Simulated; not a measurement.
# Zn4Co2O8, a composed functional: a self-consistent calculation at fixed positions

Program: an electronic-structure code (development build), plane waves with its own PAW datasets. The cell is a known structure type with other elements put in, at an estimated volume. It was generated, and needn't be a real material.

## Input

Lengths are in Å, energies in eV and positions fractional. Keys for the starting density, mixing and convergence are left out.

```yaml
crystal:
  lattice:
    - [0.0, 4.19587277, 4.19587277]
    - [4.19587277, 0.0, 4.19587277]
    - [4.19587277, 4.19587277, 0.0]
  atoms:
    - { symbol: Zn, position: [0.5, 0.5, 0.5] }
    - { symbol: Zn, position: [0.0, 0.5, 0.5] }
    - { symbol: Zn, position: [0.5, 0.5, 0.0] }
    - { symbol: Zn, position: [0.5, 0.0, 0.5] }
    - { symbol: Co, position: [0.875, 0.875, 0.875] }
    - { symbol: Co, position: [0.125, 0.125, 0.125] }
    - { symbol: O, position: [0.25, 0.25, 0.25] }
    - { symbol: O, position: [0.25, 0.75, 0.75] }
    - { symbol: O, position: [0.25, 0.25, 0.75] }
    - { symbol: O, position: [0.75, 0.25, 0.75] }
    - { symbol: O, position: [0.75, 0.25, 0.25] }
    - { symbol: O, position: [0.75, 0.75, 0.75] }
    - { symbol: O, position: [0.25, 0.75, 0.25] }
    - { symbol: O, position: [0.75, 0.75, 0.25] }
kpoints:
  mp_grid: { grid: [4, 4, 4], shift: [0.0, 0.0, 0.0] }
magnetization:
  spin_polarized: false
scf:
  occupations: { method: fermi_dirac }
  lower_state_search: "off"
hamiltonian:
  pseudopotentials: { kind: paw }
  xc: { exchange: slater, correlation: pbe }
basis:
  ecutwfc: 420
```

## Result

- Free energy: -27292.4367 eV per cell, -1949.4598 eV per atom (its zero depends on the PAW datasets)
- Energy extrapolated to zero smearing: -27292.2295 eV per cell
- Valence electrons: 130
- k-points at the start of the run: 8
- Spin: not polarised

Electrons near each atom are the smooth valence density's integral over a sphere (radii in Å: Zn 1.40, Co 1.39, O 0.95). The spheres may overlap, only waves up to 11 Å⁻¹ are summed, and the values aren't ionic charges.

| Atom | Electrons |
|---|---|
| Zn 1 | 11.62 |
| Zn 2 | 11.62 |
| Zn 3 | 11.62 |
| Zn 4 | 11.62 |
| Co 5 | 17.63 |
| Co 6 | 17.63 |
| O 7 | 5.55 |
| O 8 | 5.55 |
| O 9 | 5.55 |
| O 10 | 5.55 |
| O 11 | 5.55 |
| O 12 | 5.55 |
| O 13 | 5.55 |
| O 14 | 5.55 |

Long-wave Fourier components of the smooth valence density, as its integral over the cell times exp(-iG·r), in electrons:

| h k l | d, Å | Re | Im |
|---|---|---|---|
| 0 0 1 | 4.845 | 0.56 | 0.00 |
| 0 1 0 | 4.845 | 0.56 | 0.00 |
| 1 0 0 | 4.845 | 0.56 | 0.00 |
| 1 1 1 | 4.845 | -0.56 | 0.00 |
| 0 1 -1 | 2.967 | 24.5 | 0.00 |
| 1 0 -1 | 2.967 | 24.5 | 0.00 |
| 1 1 2 | 2.967 | -24.5 | 0.00 |
| 1 2 1 | 2.967 | -24.5 | 0.00 |
| 1 -1 0 | 2.967 | 24.5 | 0.00 |
| 2 1 1 | 2.967 | -24.5 | 0.00 |
| 0 1 2 | 2.530 | -31.1 | 0.00 |
| 0 2 1 | 2.530 | -31.1 | 0.00 |
| 1 0 2 | 2.530 | -31.1 | 0.00 |
| 1 1 -1 | 2.530 | 31.1 | 0.00 |

This state isn't known to be the ground state.
